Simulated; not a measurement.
# Fe2Te2N4H8, r2SCAN: a self-consistent calculation at fixed positions

Program: an electronic-structure code (development build), plane waves with its own PAW datasets. The cell is a known structure type with other elements put in, at an estimated volume. It was generated, and needn't be a real material.

## Input

Lengths are in Å, energies in eV and positions fractional. Keys for the starting density, mixing and convergence are left out.

```yaml
crystal:
  lattice:
    - [4.220441, 0.0, 0.0]
    - [0.0, 6.902823, 0.0]
    - [-1.132918, 0.0, 7.211614]
  atoms:
    - { symbol: Fe, position: [0.7668, 0.9555, 0.5505], spin: 4.0 }
    - { symbol: Fe, position: [0.2332, 0.4555, 0.4495], spin: -4.0 }
    - { symbol: Te, position: [0.78305, 0.3284, 0.62736] }
    - { symbol: Te, position: [0.21695, 0.8284, 0.37264] }
    - { symbol: "N", position: [0.831, 0.836, 0.8168] }
    - { symbol: "N", position: [0.169, 0.336, 0.1832] }
    - { symbol: H, position: [0.812, 0.689093, 0.805491] }
    - { symbol: H, position: [0.188, 0.189093, 0.194509] }
    - { symbol: H, position: [0.057964, 0.866337, 0.880531] }
    - { symbol: H, position: [0.942036, 0.366337, 0.119469] }
    - { symbol: "N", position: [0.606, 0.904, 0.9323] }
    - { symbol: "N", position: [0.394, 0.404, 0.0677] }
    - { symbol: H, position: [0.602, 0.0404, 0.9186] }
    - { symbol: H, position: [0.398, 0.5404, 0.0814] }
    - { symbol: H, position: [0.7532, 0.8815, 0.0581] }
    - { symbol: H, position: [0.2468, 0.3815, 0.9419] }
kpoints:
  mp_grid: { grid: [4, 3, 3], shift: [0.5, 0.0, 0.0] }
magnetization:
  spin_polarized: true
scf:
  occupations: { method: gaussian, width: 0.0181 }
hamiltonian:
  pseudopotentials: { kind: paw }
  xc: r2scan
basis:
  ecutwfc: 500
```

## Result

- Free energy: -24628.7901 eV per cell, -1539.2994 eV per atom (its zero depends on the PAW datasets)
- Energy extrapolated to zero smearing: -24628.7901 eV per cell
- Valence electrons: 92
- k-points at the start of the run: 18
- Spin: collinear
- Total spin moment of the cell: about 0.0 μB

Electrons near each atom are the smooth valence density's integral over a sphere (radii in Å: Fe 1.40, Te 1.40, N 1.02, H 0.66). The spheres may overlap, only waves up to 11 Å⁻¹ are summed, and the values aren't ionic charges. The spin moments are the program's own, from other spheres that don't overlap.

| Atom | Electrons | Spin moment, μB |
|---|---|---|
| Fe 1 | 15.30 | 3.13 |
| Fe 2 | 15.30 | -3.13 |
| Te 3 | 14.27 | -0.03 |
| Te 4 | 14.27 | 0.03 |
| N 5 | 5.55 | 0.01 |
| N 6 | 5.55 | -0.01 |
| H 7 | 0.96 | 0.00 |
| H 8 | 0.96 | 0.00 |
| H 9 | 0.96 | 0.00 |
| H 10 | 0.96 | 0.00 |
| N 11 | 5.55 | 0.00 |
| N 12 | 5.55 | 0.00 |
| H 13 | 1.12 | 0.00 |
| H 14 | 1.12 | 0.00 |
| H 15 | 0.94 | 0.00 |
| H 16 | 0.94 | 0.00 |

Long-wave Fourier components of the smooth valence density, as its integral over the cell times exp(-iG·r), in electrons:

| h k l | d, Å | Re | Im |
|---|---|---|---|
| 0 0 1 | 7.212 | -31.1 | 0.00 |
| 0 1 1 | 4.987 | 3.63 | 7.02 |
| 0 1 -1 | 4.987 | -3.63 | -7.02 |
| 1 0 0 | 4.169 | 5.86 | 0.00 |
| 1 0 -1 | 3.880 | 23.0 | 0.00 |
| 0 0 2 | 3.606 | 20.1 | 0.00 |
| 1 1 0 | 3.569 | 2.25 | 21.8 |
| 1 -1 0 | 3.569 | -2.25 | 21.8 |
| 0 2 0 | 3.451 | 8.17 | 45.3 |
| 1 0 1 | 3.389 | -39.7 | 0.00 |
| 1 1 -1 | 3.382 | -11.3 | -8.32 |
| 1 -1 -1 | 3.382 | 11.3 | -8.32 |
| 0 1 2 | 3.196 | -22.0 | 4.01 |
| 0 1 -2 | 3.196 | 22.0 | -4.01 |

This state isn't known to be the ground state.
